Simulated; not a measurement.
# Mn6Ir2, a composed functional: a self-consistent calculation at fixed positions

Program: an electronic-structure code (development build), plane waves with its own PAW datasets. The cell is a known structure type with other elements put in, at an estimated volume. It was generated, and needn't be a real material.

## Input

Lengths are in Å, energies in eV and positions fractional. Keys for the starting density, mixing and convergence are left out.

```yaml
crystal:
  lattice:
    - [4.811779, 0.0, 0.0]
    - [0.0, 4.811779, 0.0]
    - [0.0, 0.0, 4.811779]
  atoms:
    - { symbol: Mn, position: [0.25, 0.0, 0.5], spin: 4.5 }
    - { symbol: Mn, position: [0.5, 0.75, 0.0], spin: 4.5 }
    - { symbol: Mn, position: [0.75, 0.0, 0.5], spin: 4.5 }
    - { symbol: Mn, position: [0.5, 0.25, 0.0], spin: 4.5 }
    - { symbol: Mn, position: [0.0, 0.5, 0.75], spin: 4.5 }
    - { symbol: Mn, position: [0.0, 0.5, 0.25], spin: 4.5 }
    - { symbol: Ir, position: [0.0, 0.0, 0.0], spin: 1.0 }
    - { symbol: Ir, position: [0.5, 0.5, 0.5], spin: 1.0 }
kpoints:
  mp_grid: { grid: [4, 4, 4], shift: [0.0, 0.0, 0.0] }
magnetization:
  spin_polarized: true
scf:
  occupations: { method: fermi_dirac }
hamiltonian:
  pseudopotentials: { kind: paw }
  xc: { exchange: { b88: 0.33, rpbe: 0.67 }, correlation: lyp }
basis:
  ecutwfc: 420
```

## Result

- Free energy: -47316.2552 eV per cell, -5914.5319 eV per atom (its zero depends on the PAW datasets)
- Energy extrapolated to zero smearing: -47316.1566 eV per cell
- Valence electrons: 124
- k-points at the start of the run: 36 (the crystal's symmetry wasn't imposed)
- Spin: collinear
- Total spin moment of the cell: about 0.0 μB

Electrons near each atom are the smooth valence density's integral over a sphere (radii in Å: Mn 1.40, Ir 1.40). The spheres may overlap, only waves up to 11 Å⁻¹ are summed, and the values aren't ionic charges. The spin moments are the program's own, from other spheres that don't overlap.

| Atom | Electrons | Spin moment, μB |
|---|---|---|
| Mn 1 | 14.59 | 2.90 |
| Mn 2 | 14.59 | 2.90 |
| Mn 3 | 14.59 | -2.90 |
| Mn 4 | 14.59 | -2.90 |
| Mn 5 | 14.59 | 2.90 |
| Mn 6 | 14.59 | -2.90 |
| Ir 7 | 16.14 | 0.00 |
| Ir 8 | 16.14 | 0.00 |

Long-wave Fourier components of the smooth valence density, as the integral over the cell of the density times exp(-iG·r), in electrons:

| h k l | d, Å | Re | Im |
|---|---|---|---|
| 0 0 2 | 2.406 | 33.0 | 0.00 |
| 0 2 0 | 2.406 | 33.0 | 0.00 |
| 2 0 0 | 2.406 | 33.0 | 0.00 |
| 0 1 2 | 2.152 | 32.2 | 0.00 |
| 0 1 -2 | 2.152 | 32.2 | 0.00 |
| 0 2 1 | 2.152 | -32.2 | 0.00 |
| 0 2 -1 | 2.152 | -32.2 | 0.00 |
| 1 0 2 | 2.152 | -32.2 | 0.00 |
| 1 0 -2 | 2.152 | -32.2 | 0.00 |
| 1 2 0 | 2.152 | 32.2 | 0.00 |
| 1 -2 0 | 2.152 | 32.2 | 0.00 |
| 2 0 1 | 2.152 | 32.2 | 0.00 |
| 2 0 -1 | 2.152 | 32.2 | 0.00 |
| 2 1 0 | 2.152 | -32.2 | 0.00 |

This state isn't known to be the ground state.
